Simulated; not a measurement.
# Te4Er2Ga2, a composed functional: a self-consistent calculation at fixed positions

Program: an electronic-structure code (development build), plane waves with its own PAW datasets. The cell is a known structure type with other elements put in, then strained and with its atoms displaced. It was generated, and needn't be a real material.

## Input

Lengths are in Å, energies in eV and positions fractional. Keys for the starting density, mixing and convergence are left out.

```yaml
crystal:
  lattice:
    - [4.291821, 0.037282, -0.052662]
    - [2.035677, -11.855294, 0.017106]
    - [0.052809, 0.014732, -4.006423]
  atoms:
    - { symbol: Te, position: [0.927943, 0.120962, 0.68726] }
    - { symbol: Te, position: [0.118974, 0.866167, 0.203113] }
    - { symbol: Te, position: [0.581175, 0.845039, 0.794567] }
    - { symbol: Te, position: [0.377224, 0.145659, 0.300115] }
    - { symbol: Er, position: [0.274187, 0.402168, 0.687266] }
    - { symbol: Er, position: [0.782159, 0.588933, 0.277531] }
    - { symbol: Ga, position: [0.162913, 0.643998, 0.754809] }
    - { symbol: Ga, position: [0.841398, 0.367602, 0.28703] }
kpoints:
  mp_grid: { grid: [4, 2, 5], shift: [0.0, 0.0, 0.0] }
magnetization:
  spin_polarized: false
scf:
  occupations: { method: fermi_dirac, width: 0.1097 }
  lower_state_search: "off"
hamiltonian:
  pseudopotentials: { kind: paw }
  xc: { exchange: { rpw86: 0.79, b88: 0.21 }, correlation: pbe }
basis:
  ecutwfc: 420
```

## Result

- Free energy: -60008.3472 eV per cell, -7501.0434 eV per atom (its zero depends on the PAW datasets)
- Energy extrapolated to zero smearing: -60007.7277 eV per cell
- Valence electrons: 134
- k-points at the start of the run: 22
- Spin: not polarised

Electrons near each atom are the smooth valence density's integral over a sphere (radii in Å: Te 1.40, Er 1.40, Ga 1.40). The spheres may overlap, only waves up to 11 Å⁻¹ are summed, and the values aren't ionic charges.

| Atom | Electrons |
|---|---|
| Te 1 | 14.23 |
| Te 2 | 14.20 |
| Te 3 | 14.23 |
| Te 4 | 14.25 |
| Er 5 | 20.09 |
| Er 6 | 20.13 |
| Ga 7 | 12.02 |
| Ga 8 | 12.12 |

Long-wave Fourier components of the smooth valence density, as its integral over the cell times exp(-iG·r), in electrons:

| h k l | d, Å | Re | Im |
|---|---|---|---|
| 0 1 0 | 11.872 | -12.4 | 0.99 |
| 0 2 0 | 5.936 | 1.95 | 0.59 |
| 1 0 0 | 4.235 | 12.8 | -5.65 |
| 1 1 0 | 4.209 | -12.6 | -3.43 |
| 0 0 1 | 4.005 | -13.0 | -1.08 |
| 0 3 0 | 3.957 | -14.6 | -5.39 |
| 0 1 -1 | 3.803 | 7.83 | 13.1 |
| 1 -1 0 | 3.800 | 1.07 | -4.74 |
| 0 1 1 | 3.787 | 7.62 | 16.4 |
| 1 2 0 | 3.744 | 16.9 | -4.22 |
| 0 2 -1 | 3.331 | 4.13 | 9.61 |
| 0 2 1 | 3.309 | -11.6 | 3.87 |
| 1 -2 0 | 3.212 | -7.96 | 11.1 |
| 1 3 0 | 3.156 | -6.04 | 3.27 |

This state isn't known to be the ground state.
